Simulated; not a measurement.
# Ag2Cd4Ge2S8, r2SCAN: a self-consistent calculation at fixed positions

Program: an electronic-structure code (development build), plane waves with its own PAW datasets. The cell is a known structure type with other elements put in, at an estimated volume. It was generated, and needn't be a real material.

## Input

Lengths are in Å, energies in eV and positions fractional. Keys for the starting density, mixing and convergence are left out.

```yaml
crystal:
  lattice:
    - [8.201736, 0.0, 0.0]
    - [0.0, 6.99246, 0.0]
    - [0.0, 0.0, 6.651876]
  atoms:
    - { symbol: Ag, position: [0.0, 0.33896, 0.50805] }
    - { symbol: Ag, position: [0.5, 0.66104, 0.00805] }
    - { symbol: Cd, position: [0.25226, 0.82638, 0.51089] }
    - { symbol: Cd, position: [0.24774, 0.17362, 0.01089] }
    - { symbol: Cd, position: [0.74774, 0.82638, 0.51089] }
    - { symbol: Cd, position: [0.75226, 0.17362, 0.01089] }
    - { symbol: Ge, position: [0.5, 0.32571, 0.50781] }
    - { symbol: Ge, position: [0.0, 0.67429, 0.00781] }
    - { symbol: S, position: [0.26431, 0.1725, 0.3949] }
    - { symbol: S, position: [0.23569, 0.8275, 0.8949] }
    - { symbol: S, position: [0.73569, 0.1725, 0.3949] }
    - { symbol: S, position: [0.76431, 0.8275, 0.8949] }
    - { symbol: S, position: [0.0, 0.6778, 0.3619] }
    - { symbol: S, position: [0.5, 0.3222, 0.8619] }
    - { symbol: S, position: [0.5, 0.6394, 0.3949] }
    - { symbol: S, position: [0.0, 0.3606, 0.8949] }
kpoints:
  mp_grid: { grid: [3, 3, 3], shift: [0.0, 0.5, 0.0] }
magnetization:
  spin_polarized: false
scf:
  occupations: { method: fermi_dirac }
  lower_state_search: "off"
hamiltonian:
  pseudopotentials: { kind: paw }
  xc: r2scan
basis:
  ecutwfc: 500
```

## Result

- Free energy: -64139.9974 eV per cell, -4008.7498 eV per atom (its zero depends on the PAW datasets)
- Energy extrapolated to zero smearing: -64139.8961 eV per cell
- Valence electrons: 194
- k-points at the start of the run: 8
- Spin: not polarised

Electrons near each atom are the smooth valence density's integral over a sphere (radii in Å: Ag 1.40, Cd 1.40, Ge 1.40, S 1.32). The spheres may overlap, only waves up to 11 Å⁻¹ are summed, and the values aren't ionic charges.

| Atom | Electrons |
|---|---|
| Ag 1 | 18.03 |
| Ag 2 | 18.03 |
| Cd 3 | 18.72 |
| Cd 4 | 18.72 |
| Cd 5 | 18.72 |
| Cd 6 | 18.72 |
| Ge 7 | 13.02 |
| Ge 8 | 13.02 |
| S 9 | 5.39 |
| S 10 | 5.39 |
| S 11 | 5.39 |
| S 12 | 5.39 |
| S 13 | 5.41 |
| S 14 | 5.41 |
| S 15 | 5.41 |
| S 16 | 5.41 |

Long-wave Fourier components of the smooth valence density, as its integral over the cell times exp(-iG·r), in electrons:

| h k l | d, Å | Re | Im |
|---|---|---|---|
| 0 1 0 | 6.992 | 2.10 | 0.00 |
| 1 1 0 | 5.321 | 0.00 | -4.76 |
| 1 -1 0 | 5.321 | 0.00 | 4.76 |
| 1 0 1 | 5.166 | -5.28 | 0.04 |
| 1 0 -1 | 5.166 | -5.28 | -0.04 |
| 0 1 1 | 4.819 | -1.03 | -9.63 |
| 0 1 -1 | 4.819 | 1.03 | -9.63 |
| 1 1 1 | 4.155 | 5.07 | -0.35 |
| 1 1 -1 | 4.155 | 5.07 | 0.35 |
| 1 -1 1 | 4.155 | 5.07 | -0.35 |
| 1 -1 -1 | 4.155 | 5.07 | 0.35 |
| 2 0 0 | 4.101 | -10.7 | 0.00 |
| 2 1 0 | 3.537 | -65.2 | 0.00 |
| 2 -1 0 | 3.537 | -65.2 | 0.00 |

This state isn't known to be the ground state.
